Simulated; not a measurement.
# Li4C2O6, PBE: a self-consistent calculation at fixed positions

Program: an electronic-structure code (development build), plane waves with its own PAW datasets. The cell is a slab in vacuum. It was generated, and needn't be a real material.

## Input

Lengths are in Å, energies in eV and positions fractional. Keys for the starting density, mixing and convergence are left out.

```yaml
crystal:
  lattice:
    - [6.170343, 0.0, 0.0]
    - [1.745866, -4.51224, 0.0]
    - [0.0, 0.0, 13.665007]
  atoms:
    - { symbol: Li, position: [0.274234, 0.015509, 0.196466] }
    - { symbol: Li, position: [0.376605, 0.472914, 0.077105] }
    - { symbol: Li, position: [0.896814, 0.410773, 0.102532] }
    - { symbol: Li, position: [0.792465, 0.932611, 0.223219] }
    - { symbol: C, position: [0.759126, 0.968199, 0.026679] }
    - { symbol: C, position: [0.400457, 0.439144, 0.287745] }
    - { symbol: O, position: [0.801583, 0.833057, 0.098394] }
    - { symbol: O, position: [0.354862, 0.594444, 0.206291] }
    - { symbol: O, position: [0.699094, 0.281347, 0.012555] }
    - { symbol: O, position: [0.933738, 0.240619, 0.24597] }
    - { symbol: O, position: [0.490938, 0.139238, 0.280133] }
    - { symbol: O, position: [0.217987, 0.168446, 0.069264] }
kpoints:
  mp_grid: { grid: [3, 4, 1], shift: [0.0, 0.0, 0.0] }
magnetization:
  spin_polarized: false
scf:
  occupations: { method: gaussian, width: 0.0398 }
  lower_state_search: "off"
hamiltonian:
  pseudopotentials: { kind: paw }
  xc: pbe
basis:
  ecutwfc: 420
```

## Result

- Free energy: -4719.7543 eV per cell, -393.3129 eV per atom (its zero depends on the PAW datasets)
- Energy extrapolated to zero smearing: -4719.7456 eV per cell
- Valence electrons: 56
- k-points at the start of the run: 7
- Spin: not polarised

Electrons near each atom are the smooth valence density's integral over a sphere (radii in Å: Li 1.40, C 1.06, O 0.95). The spheres may overlap, only waves up to 11 Å⁻¹ are summed, and the values aren't ionic charges.

| Atom | Electrons |
|---|---|
| Li 1 | 3.61 |
| Li 2 | 3.19 |
| Li 3 | 3.48 |
| Li 4 | 3.58 |
| C 5 | 5.06 |
| C 6 | 4.56 |
| O 7 | 6.10 |
| O 8 | 5.85 |
| O 9 | 5.65 |
| O 10 | 5.38 |
| O 11 | 5.76 |
| O 12 | 5.43 |

Long-wave Fourier components of the smooth valence density, as its integral over the cell times exp(-iG·r), in electrons:

| h k l | d, Å | Re | Im |
|---|---|---|---|
| 0 0 1 | 13.665 | 25.8 | -36.8 |
| 0 0 2 | 6.832 | -6.79 | -18.3 |
| 1 0 0 | 5.755 | -4.53 | 3.48 |
| 1 0 1 | 5.303 | -0.58 | 9.99 |
| 1 0 -1 | 5.303 | 4.11 | 2.18 |
| 0 0 3 | 4.555 | 4.48 | 1.57 |
| 0 1 0 | 4.512 | 3.97 | -13.5 |
| 1 1 0 | 4.406 | 2.27 | 6.47 |
| 1 0 2 | 4.402 | 4.22 | 3.96 |
| 1 0 -2 | 4.402 | 3.38 | 12.3 |
| 0 1 1 | 4.285 | -4.75 | -6.67 |
| 0 1 -1 | 4.285 | 10.1 | -2.98 |
| 1 1 1 | 4.193 | 3.98 | 0.77 |
| 1 1 -1 | 4.193 | -3.45 | 2.96 |

This state isn't known to be the ground state.
